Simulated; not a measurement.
# S2Cl8Sm4, r2SCAN: a self-consistent calculation at fixed positions

Program: an electronic-structure code (development build), plane waves with its own PAW datasets. The cell matches entry 1521524 of the Crystallography Open Database, at 1.028 times its volume per atom.

## Input

Lengths are in Å, energies in eV and positions fractional. Keys for the starting density, mixing and convergence are left out.

```yaml
crystal:
  lattice:
    - [7.67013961, 3.22708078, 0.0]
    - [7.67013961, -3.22708078, 0.0]
    - [0.99337342, 0.0, -7.01757717]
  atoms:
    - { symbol: S, position: [0.9336, 0.0664, 0.75] }
    - { symbol: S, position: [0.0664, 0.9336, 0.25] }
    - { symbol: Cl, position: [0.30485, 0.51765, 0.9248] }
    - { symbol: Cl, position: [0.48235, 0.69515, 0.5752] }
    - { symbol: Cl, position: [0.69515, 0.48235, 0.0752] }
    - { symbol: Cl, position: [0.51765, 0.30485, 0.4248] }
    - { symbol: Cl, position: [0.13941, 0.30161, 0.6807] }
    - { symbol: Cl, position: [0.69839, 0.86059, 0.8193] }
    - { symbol: Cl, position: [0.86059, 0.69839, 0.3193] }
    - { symbol: Cl, position: [0.30161, 0.13941, 0.1807] }
    - { symbol: Sm, position: [0.31489, 0.90009, 0.92196] }
    - { symbol: Sm, position: [0.09991, 0.68511, 0.57804] }
    - { symbol: Sm, position: [0.68511, 0.09991, 0.07804] }
    - { symbol: Sm, position: [0.90009, 0.31489, 0.42196] }
kpoints:
  mp_grid: { grid: [3, 3, 3], shift: [0.5, 0.5, 0.0] }
magnetization:
  spin_polarized: false
scf:
  occupations: { method: fermi_dirac, width: 0.0546 }
  lower_state_search: standard
hamiltonian:
  pseudopotentials: { kind: paw }
  xc: r2scan
basis:
  ecutwfc: 500
```

## Result

- Free energy: -43526.0178 eV per cell, -3109.0013 eV per atom (its zero depends on the PAW datasets)
- Energy extrapolated to zero smearing: -43525.8130 eV per cell
- Valence electrons: 132
- k-points at the start of the run: 14 (the crystal's symmetry wasn't imposed)
- Spin: not polarised

Electrons near each atom are the smooth valence density's integral over a sphere (radii in Å: S 1.32, Cl 1.28, Sm 1.40). The spheres may overlap, only waves up to 11 Å⁻¹ are summed, and the values aren't ionic charges.

| Atom | Electrons |
|---|---|
| S 1 | 5.39 |
| S 2 | 5.38 |
| Cl 3 | 6.26 |
| Cl 4 | 6.26 |
| Cl 5 | 6.26 |
| Cl 6 | 6.26 |
| Cl 7 | 6.25 |
| Cl 8 | 6.25 |
| Cl 9 | 6.25 |
| Cl 10 | 6.25 |
| Sm 11 | 13.50 |
| Sm 12 | 13.50 |
| Sm 13 | 13.50 |
| Sm 14 | 13.50 |

Long-wave Fourier components of the smooth valence density, as its integral over the cell times exp(-iG·r), in electrons:

| h k l | d, Å | Re | Im |
|---|---|---|---|
| 1 1 0 | 7.594 | 10.4 | 0.00 |
| 0 1 0 | 5.940 | 7.84 | -0.01 |
| 1 0 0 | 5.940 | 7.84 | 0.01 |
| 0 1 1 | 4.662 | 6.54 | 0.02 |
| 1 0 1 | 4.662 | -6.54 | 0.02 |
| 0 1 -1 | 4.416 | 38.2 | -0.01 |
| 1 0 -1 | 4.416 | -38.2 | -0.01 |
| 1 2 0 | 3.983 | -5.14 | 0.00 |
| 2 1 0 | 3.983 | -5.14 | 0.00 |
| 2 2 0 | 3.797 | -27.7 | 0.00 |
| 1 2 1 | 3.641 | 25.2 | -0.01 |
| 2 1 1 | 3.641 | -25.2 | -0.01 |
| 2 2 1 | 3.555 | 0.00 | -0.02 |
| 0 0 2 | 3.509 | 14.0 | 0.00 |

This state isn't known to be the ground state.
